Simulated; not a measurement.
# Bi2K2F12, r2SCAN: a self-consistent calculation at fixed positions

Program: an electronic-structure code (development build), plane waves with its own PAW datasets. The cell is strained, with displaced atoms. It was generated, and needn't be a real material.

## Input

Lengths are in Å, energies in eV and positions fractional. Keys for the starting density, mixing and convergence are left out.

```yaml
crystal:
  lattice:
    - [5.25955, 0.094422, -0.004732]
    - [0.094422, 5.368591, 0.017906]
    - [-0.009079, 0.034359, 10.25375]
  atoms:
    - { symbol: Bi, position: [0.018085, 0.008295, 0.263505] }
    - { symbol: Bi, position: [0.989541, 0.970871, 0.756434] }
    - { symbol: K, position: [0.504752, 0.568395, 0.984968] }
    - { symbol: K, position: [0.472896, 0.503944, 0.491152] }
    - { symbol: F, position: [0.248579, 0.686566, 0.248355] }
    - { symbol: F, position: [0.731062, 0.719112, 0.763547] }
    - { symbol: F, position: [0.743344, 0.317891, 0.257532] }
    - { symbol: F, position: [0.319582, 0.269599, 0.736868] }
    - { symbol: F, position: [0.320679, 0.154346, 0.083285] }
    - { symbol: F, position: [0.123034, 0.703513, 0.91031] }
    - { symbol: F, position: [0.755879, 0.847779, 0.098116] }
    - { symbol: F, position: [0.863067, 0.266101, 0.911823] }
    - { symbol: F, position: [0.727347, 0.120368, 0.607791] }
    - { symbol: F, position: [0.900031, 0.729342, 0.362762] }
    - { symbol: F, position: [0.265642, 0.88808, 0.602447] }
    - { symbol: F, position: [0.094595, 0.307099, 0.377819] }
kpoints:
  mp_grid: { grid: [4, 4, 2], shift: [0.5, 0.5, 0.5] }
magnetization:
  spin_polarized: false
scf:
  occupations: { method: fermi_dirac }
  lower_state_search: "off"
hamiltonian:
  pseudopotentials: { kind: paw }
  xc: r2scan
basis:
  ecutwfc: 500
```

## Result

- Free energy: -37620.1402 eV per cell, -2351.2588 eV per atom (its zero depends on the PAW datasets)
- Energy extrapolated to zero smearing: -37620.1043 eV per cell
- Valence electrons: 132
- k-points at the start of the run: 16
- Spin: not polarised

Electrons near each atom are the smooth valence density's integral over a sphere (radii in Å: Bi 1.40, K 1.40, F 0.96). The spheres may overlap, only waves up to 11 Å⁻¹ are summed, and the values aren't ionic charges.

| Atom | Electrons |
|---|---|
| Bi 1 | 12.76 |
| Bi 2 | 12.57 |
| K 3 | 7.92 |
| K 4 | 7.81 |
| F 5 | 6.66 |
| F 6 | 6.72 |
| F 7 | 6.62 |
| F 8 | 6.56 |
| F 9 | 6.53 |
| F 10 | 6.63 |
| F 11 | 6.60 |
| F 12 | 6.57 |
| F 13 | 6.63 |
| F 14 | 6.74 |
| F 15 | 6.64 |
| F 16 | 6.68 |

Long-wave Fourier components of the smooth valence density, as its integral over the cell times exp(-iG·r), in electrons:

| h k l | d, Å | Re | Im |
|---|---|---|---|
| 0 0 1 | 10.254 | 2.27 | -1.37 |
| 0 1 0 | 5.366 | 13.2 | 4.32 |
| 1 0 0 | 5.257 | 20.2 | 0.18 |
| 0 0 2 | 5.127 | -20.5 | 5.45 |
| 0 1 1 | 4.768 | -2.30 | 9.56 |
| 0 1 -1 | 4.741 | -0.02 | -1.65 |
| 1 0 -1 | 4.682 | 0.47 | 9.10 |
| 1 0 1 | 4.674 | -2.71 | -3.13 |
| 1 1 0 | 3.824 | 24.1 | 5.03 |
| 0 1 2 | 3.719 | -20.5 | -20.2 |
| 0 1 -2 | 3.694 | -16.5 | 19.1 |
| 1 -1 0 | 3.690 | 23.5 | -2.12 |
| 1 0 -2 | 3.674 | -23.0 | -23.8 |
| 1 0 2 | 3.667 | -26.5 | 19.0 |

This state isn't known to be the ground state.
